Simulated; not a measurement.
# LiRb4, HSE06: a self-consistent calculation at fixed positions

Program: an electronic-structure code (development build), plane waves with its own PAW datasets. The system is an isolated atom, molecule or cluster in a periodic box.

## Input

Lengths are in Å, energies in eV and positions fractional. Keys for the starting density, mixing and convergence are left out.

```yaml
crystal:
  lattice:
    - [12.87928, 0.0, 0.0]
    - [0.0, 12.87928, 0.0]
    - [0.0, 0.0, 12.87928]
  atoms:
    - { symbol: Li, position: [0.5, 0.5, 0.5] }
    - { symbol: Rb, position: [0.670469733, 0.5, 0.30611488] }
    - { symbol: Rb, position: [0.5, 0.329530267, 0.30611488] }
    - { symbol: Rb, position: [0.329530267, 0.5, 0.30611488] }
    - { symbol: Rb, position: [0.5, 0.670469733, 0.30611488] }
  symmetry: { detect: false, time_reversal: true }
kpoints:
  mp_grid: { grid: [1, 1, 1], shift: [0, 0, 0] }
magnetization:
  spin_polarized: true
scf:
  occupations: { method: cold, width: 0.0139 }
hamiltonian:
  pseudopotentials: { kind: paw }
  xc: hse06
basis:
  ecutwfc: 420
```

## Result

- Free energy: -13278.2561 eV per cell, -2655.6512 eV per atom (its zero depends on the PAW datasets)
- Valence electrons: 39
- k-points at the start of the run: 1
- Spin: collinear
- Total spin moment of the cell: about -3.0 μB

Electrons near each atom are the smooth valence density's integral over a sphere (radii in Å: Li 1.40, Rb 1.40). The spheres may overlap, only waves up to 11 Å⁻¹ are summed, and the values aren't ionic charges. The spin moments are the program's own, from other spheres that don't overlap.

| Atom | Electrons | Spin moment, μB |
|---|---|---|
| Li 1 | 2.43 | -0.28 |
| Rb 2 | 7.48 | -0.05 |
| Rb 3 | 7.48 | -0.05 |
| Rb 4 | 7.48 | -0.05 |
| Rb 5 | 7.48 | -0.05 |

Long-wave Fourier components of the smooth valence density, as its integral over the cell times exp(-iG·r), in electrons:

| h k l | d, Å | Re | Im |
|---|---|---|---|
| 0 0 1 | 12.879 | -14.7 | -31.5 |
| 0 1 0 | 12.879 | -28.0 | 0.00 |
| 1 0 0 | 12.879 | -28.0 | 0.00 |
| 0 1 1 | 9.107 | 11.0 | 22.2 |
| 0 1 -1 | 9.107 | 11.0 | -22.2 |
| 1 0 1 | 9.107 | 11.0 | 22.2 |
| 1 0 -1 | 9.107 | 11.0 | -22.2 |
| 1 1 0 | 9.107 | 18.4 | 0.00 |
| 1 -1 0 | 9.107 | 18.4 | 0.00 |
| 1 1 1 | 7.436 | -7.76 | -13.9 |
| 1 1 -1 | 7.436 | -7.76 | 13.9 |
| 1 -1 1 | 7.436 | -7.76 | -13.9 |
| 1 -1 -1 | 7.436 | -7.76 | 13.9 |
| 0 0 2 | 6.440 | -18.9 | 18.7 |

This state isn't known to be the ground state.
